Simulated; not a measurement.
# Fe2Li2P2Lu2Zn2, r2SCAN: a self-consistent calculation at fixed positions

Program: an electronic-structure code (development build), plane waves with its own PAW datasets. The cell is a stack of two films. It was generated, and needn't be a real material.

## Input

Lengths are in Å, energies in eV and positions fractional. Keys for the starting density, mixing and convergence are left out.

```yaml
crystal:
  lattice:
    - [3.5372, 0.043201, 0.028145]
    - [0.043201, 3.494294, -0.022548]
    - [0.109017, -0.087335, 13.463004]
  atoms:
    - { symbol: Fe, position: [0.36359, 0.491535, 0.218399], spin: 4.0 }
    - { symbol: Fe, position: [0.906879, 0.970417, 0.229207], spin: -4.0 }
    - { symbol: Li, position: [0.846742, 0.488399, 0.125987] }
    - { symbol: Li, position: [0.375811, 0.040727, 0.33513] }
    - { symbol: P, position: [0.889845, 0.462088, 0.331958] }
    - { symbol: P, position: [0.365587, 0.006948, 0.123648] }
    - { symbol: Lu, position: [0.831636, 0.295659, 0.665871] }
    - { symbol: Lu, position: [0.844166, 0.316548, 0.926605] }
    - { symbol: Zn, position: [0.383554, 0.829686, 0.563286] }
    - { symbol: Zn, position: [0.279475, 0.74969, 0.808454] }
kpoints:
  mp_grid: { grid: [5, 5, 2], shift: [0.0, 0.0, 0.5] }
magnetization:
  spin_polarized: true
scf:
  occupations: { method: fermi_dirac }
hamiltonian:
  pseudopotentials: { kind: paw }
  xc: r2scan
basis:
  ecutwfc: 500
```

## Result

- Free energy: -47038.9254 eV per cell, -4703.8925 eV per atom (its zero depends on the PAW datasets)
- Energy extrapolated to zero smearing: -47038.8184 eV per cell
- Valence electrons: 122
- k-points at the start of the run: 25
- Spin: collinear
- Total spin moment of the cell: about -2.0 μB

Electrons near each atom are the smooth valence density's integral over a sphere (radii in Å: Fe 1.40, Li 1.40, P 1.39, Lu 1.40, Zn 1.40). The spheres may overlap, only waves up to 11 Å⁻¹ are summed, and the values aren't ionic charges. The spin moments are the program's own, from other spheres that don't overlap.

| Atom | Electrons | Spin moment, μB |
|---|---|---|
| Fe 1 | 16.85 | -0.63 |
| Fe 2 | 16.78 | -1.16 |
| Li 3 | 4.07 | 0.00 |
| Li 4 | 3.69 | 0.00 |
| P 5 | 4.97 | 0.03 |
| P 6 | 5.26 | 0.03 |
| Lu 7 | 22.86 | -0.01 |
| Lu 8 | 22.81 | -0.02 |
| Zn 9 | 11.19 | 0.00 |
| Zn 10 | 11.34 | 0.00 |

Long-wave Fourier components of the smooth valence density, as its integral over the cell times exp(-iG·r), in electrons:

| h k l | d, Å | Re | Im |
|---|---|---|---|
| 0 0 1 | 13.461 | 9.66 | 4.43 |
| 0 0 2 | 6.730 | -29.4 | -12.7 |
| 0 0 3 | 4.487 | 0.28 | 45.4 |
| 1 0 0 | 3.536 | 13.3 | 13.9 |
| 0 1 0 | 3.493 | -8.63 | -17.3 |
| 1 0 1 | 3.434 | -2.87 | 12.6 |
| 1 0 -1 | 3.406 | 21.7 | 0.94 |
| 0 1 -1 | 3.392 | -20.1 | -3.57 |
| 0 1 1 | 3.370 | 3.03 | -15.4 |
| 0 0 4 | 3.365 | -1.05 | 26.5 |
| 1 0 2 | 3.151 | -2.50 | 10.2 |
| 0 1 -2 | 3.117 | 2.28 | -0.78 |
| 1 0 -2 | 3.110 | -5.96 | 0.84 |
| 0 1 2 | 3.084 | -0.44 | -6.28 |

This state isn't known to be the ground state.
